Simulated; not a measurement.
# Sm2Li2Ti2O, PBE: a self-consistent calculation at fixed positions

Program: an electronic-structure code (development build), plane waves with its own PAW datasets. The cell is a known structure type with other elements put in, at an estimated volume. It was generated, and needn't be a real material.

## Input

Lengths are in Å, energies in eV and positions fractional. Keys for the starting density, mixing and convergence are left out.

```yaml
crystal:
  lattice:
    - [0.0, 4.04144553, 0.0]
    - [4.04144553, 0.0, 0.0]
    - [2.02072327, 2.02072327, -8.05735687]
  atoms:
    - { symbol: Sm, position: [0.12149, 0.12149, 0.75702], spin: 5.0 }
    - { symbol: Sm, position: [0.87851, 0.87851, 0.24298], spin: -5.0 }
    - { symbol: Li, position: [0.3188, 0.3188, 0.3624] }
    - { symbol: Li, position: [0.6812, 0.6812, 0.6376] }
    - { symbol: Ti, position: [0.5, 0.0, 0.0], spin: 1.0 }
    - { symbol: Ti, position: [0.0, 0.5, 0.0], spin: -1.0 }
    - { symbol: O, position: [0.5, 0.5, 0.0] }
kpoints:
  mp_grid: { grid: [5, 5, 3], shift: [0.5, 0.5, 0.0] }
magnetization:
  spin_polarized: true
scf:
  occupations: { method: fermi_dirac, width: 0.1054 }
hamiltonian:
  pseudopotentials: { kind: paw }
  xc: pbe
basis:
  ecutwfc: 420
```

## Result

- Free energy: -22463.5970 eV per cell, -3209.0853 eV per atom (its zero depends on the PAW datasets)
- Energy extrapolated to zero smearing: -22463.3055 eV per cell
- Valence electrons: 68
- k-points at the start of the run: 38
- Spin: collinear
- Total spin moment of the cell: about 0.0 μB

Electrons near each atom are the smooth valence density's integral over a sphere (radii in Å: Sm 1.40, Li 1.40, Ti 1.40, O 0.95). The spheres may overlap, only waves up to 11 Å⁻¹ are summed, and the values aren't ionic charges. The spin moments are the program's own, from other spheres that don't overlap.

| Atom | Electrons | Spin moment, μB |
|---|---|---|
| Sm 1 | 14.04 | 5.78 |
| Sm 2 | 14.04 | -5.78 |
| Li 3 | 2.60 | -0.13 |
| Li 4 | 2.60 | 0.13 |
| Ti 5 | 11.47 | 0.00 |
| Ti 6 | 11.47 | 0.00 |
| O 7 | 5.73 | 0.00 |

Long-wave Fourier components of the smooth valence density, as its integral over the cell times exp(-iG·r), in electrons:

| h k l | d, Å | Re | Im |
|---|---|---|---|
| 0 0 1 | 8.057 | 25.7 | 0.00 |
| 0 0 2 | 4.029 | 0.29 | 0.00 |
| 0 1 0 | 3.920 | 9.07 | 0.00 |
| 0 1 1 | 3.920 | 9.07 | 0.00 |
| 1 0 0 | 3.920 | 9.07 | 0.00 |
| 1 0 1 | 3.920 | 9.07 | 0.00 |
| 0 1 2 | 3.229 | -13.1 | 0.00 |
| 0 1 -1 | 3.229 | -13.1 | 0.00 |
| 1 0 2 | 3.229 | -13.1 | 0.00 |
| 1 0 -1 | 3.229 | -13.1 | 0.00 |
| 1 1 1 | 2.858 | 10.3 | 0.00 |
| 1 -1 0 | 2.858 | 10.3 | 0.00 |
| 1 1 0 | 2.693 | -10.7 | 0.00 |
| 1 1 2 | 2.693 | -10.7 | 0.00 |

This state isn't known to be the ground state. An open f shell has many self-consistent states, and a run often ends in a higher one.
